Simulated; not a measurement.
# N2Cs2, r2SCAN: a self-consistent calculation at fixed positions

Program: an electronic-structure code (development build), plane waves with its own PAW datasets. The cell is disordered. It was generated, and needn't be a real material.

## Input

Lengths are in Å, energies in eV and positions fractional. Keys for the starting density, mixing and convergence are left out.

```yaml
crystal:
  lattice:
    - [5.669387, -0.774659, 0.053071]
    - [-0.417319, 6.087103, 0.008781]
    - [1.038828, 0.067151, 4.828098]
  atoms:
    - { symbol: "N", position: [0.621676, 0.840155, 0.039098] }
    - { symbol: "N", position: [0.239493, 0.388161, 0.7193] }
    - { symbol: Cs, position: [0.727388, 0.359044, 0.165246] }
    - { symbol: Cs, position: [0.116636, 0.874483, 0.571013] }
kpoints:
  mp_grid: { grid: [4, 3, 4], shift: [0.5, 0.0, 0.5] }
magnetization:
  spin_polarized: false
scf:
  occupations: { method: fermi_dirac }
  lower_state_search: "off"
hamiltonian:
  pseudopotentials: { kind: paw }
  xc: r2scan
basis:
  ecutwfc: 500
```

## Result

- Free energy: -12133.1439 eV per cell, -3033.2860 eV per atom (its zero depends on the PAW datasets)
- Energy extrapolated to zero smearing: -12132.9160 eV per cell
- Valence electrons: 28
- k-points at the start of the run: 24
- Spin: not polarised

Electrons near each atom are the smooth valence density's integral over a sphere (radii in Å: N 1.02, Cs 1.40). The spheres may overlap, only waves up to 11 Å⁻¹ are summed, and the values aren't ionic charges.

| Atom | Electrons |
|---|---|
| N 1 | 4.24 |
| N 2 | 4.24 |
| Cs 3 | 6.67 |
| Cs 4 | 6.67 |

Long-wave Fourier components of the smooth valence density, as its integral over the cell times exp(-iG·r), in electrons:

| h k l | d, Å | Re | Im |
|---|---|---|---|
| 0 1 0 | 5.968 | -0.64 | 0.55 |
| 1 0 0 | 5.466 | 0.59 | 0.52 |
| 0 0 1 | 4.818 | 1.29 | 0.90 |
| 1 -1 0 | 4.527 | 0.13 | -1.38 |
| 1 0 1 | 4.088 | 3.73 | 12.0 |
| 0 1 1 | 3.837 | -2.53 | -0.57 |
| 1 1 0 | 3.669 | 1.23 | -0.04 |
| 0 1 -1 | 3.667 | -0.60 | -0.81 |
| 1 -1 1 | 3.572 | -4.21 | 9.69 |
| 1 0 -1 | 3.274 | -13.3 | 4.57 |
| 1 1 1 | 3.204 | -8.76 | -5.00 |
| 1 -1 -1 | 3.080 | 1.52 | 0.63 |
| 0 2 0 | 2.984 | -1.47 | 12.1 |
| 1 -2 0 | 2.883 | 0.79 | -1.82 |

This state isn't known to be the ground state.
